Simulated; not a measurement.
# Yb2S4Na2, PBE +U: a self-consistent calculation at fixed positions

Program: an electronic-structure code (development build), plane waves with its own PAW datasets. The cell matches entry 4030532 of the Crystallography Open Database, at 0.994 times its volume per atom.

## Input

Lengths are in Å, energies in eV and positions fractional. Keys for the starting density, mixing and convergence are left out.

```yaml
crystal:
  lattice:
    - [0.0, 2.24780941, 13.13075737]
    - [-1.94665908, -1.12390471, 13.13075737]
    - [1.94665908, -1.12390471, 13.13075737]
  atoms:
    - { symbol: Yb, position: [0.0, 0.0, 0.0], spin: 1.0 }
    - { symbol: Yb, position: [0.5, 0.5, 0.5], spin: -1.0 }
    - { symbol: S, position: [0.128615, 0.128615, 0.128615] }
    - { symbol: S, position: [0.628615, 0.628615, 0.628615] }
    - { symbol: S, position: [0.371385, 0.371385, 0.371385] }
    - { symbol: S, position: [0.871385, 0.871385, 0.871385] }
    - { symbol: Na, position: [0.25, 0.25, 0.25] }
    - { symbol: Na, position: [0.75, 0.75, 0.75] }
kpoints:
  mp_grid: { grid: [5, 5, 5], shift: [0.0, 0.0, 0.0] }
magnetization:
  spin_polarized: true
scf:
  occupations: { method: fermi_dirac, width: 0.0171 }
hamiltonian:
  pseudopotentials: { kind: paw }
  xc: pbe
  hubbard:
    projectors: all-electron-ortho-atomic
    sites: [{ species: Yb, l: f, u: 7.85, j: 0.88 }]
basis:
  ecutwfc: 420
```

## Result

- Free energy: -34182.1007 eV per cell, -4272.7626 eV per atom (its zero depends on the PAW datasets)
- Energy extrapolated to zero smearing: -34182.1007 eV per cell
- Valence electrons: 90
- k-points at the start of the run: 19
- Spin: collinear
- Total spin moment of the cell: about 0.0 μB

Electrons near each atom are the smooth valence density's integral over a sphere (radii in Å: Yb 1.40, S 1.32, Na 1.40). The spheres may overlap, only waves up to 11 Å⁻¹ are summed, and the values aren't ionic charges. The spin moments are the program's own, from other spheres that don't overlap.

| Atom | Electrons | Spin moment, μB |
|---|---|---|
| Yb 1 | 21.90 | 0.95 |
| Yb 2 | 21.90 | -0.95 |
| S 3 | 5.43 | -0.01 |
| S 4 | 5.43 | 0.01 |
| S 5 | 5.43 | 0.01 |
| S 6 | 5.43 | -0.01 |
| Na 7 | 8.29 | 0.00 |
| Na 8 | 8.29 | 0.00 |

Long-wave Fourier components of the smooth valence density, as the integral over the cell of the density times exp(-iG·r), in electrons:

| h k l | d, Å | Re | Im |
|---|---|---|---|
| 2 2 2 | 6.565 | 29.6 | 0.00 |
| 0 1 1 | 3.323 | 19.9 | 0.00 |
| 1 0 1 | 3.323 | 19.9 | 0.00 |
| 1 1 0 | 3.323 | 19.9 | 0.00 |
| 4 4 4 | 3.283 | 36.0 | 0.00 |
| 2 1 1 | 3.190 | 35.4 | 0.00 |
| 1 1 2 | 3.190 | 35.4 | 0.00 |
| 1 2 1 | 3.190 | 35.4 | 0.00 |
| 2 3 3 | 2.782 | 53.0 | 0.00 |
| 3 2 3 | 2.782 | 53.0 | 0.00 |
| 3 3 2 | 2.782 | 53.0 | 0.00 |
| 3 3 4 | 2.562 | 15.0 | 0.00 |
| 3 4 3 | 2.562 | 15.0 | 0.00 |
| 4 3 3 | 2.562 | 15.0 | 0.00 |

This state isn't known to be the ground state.
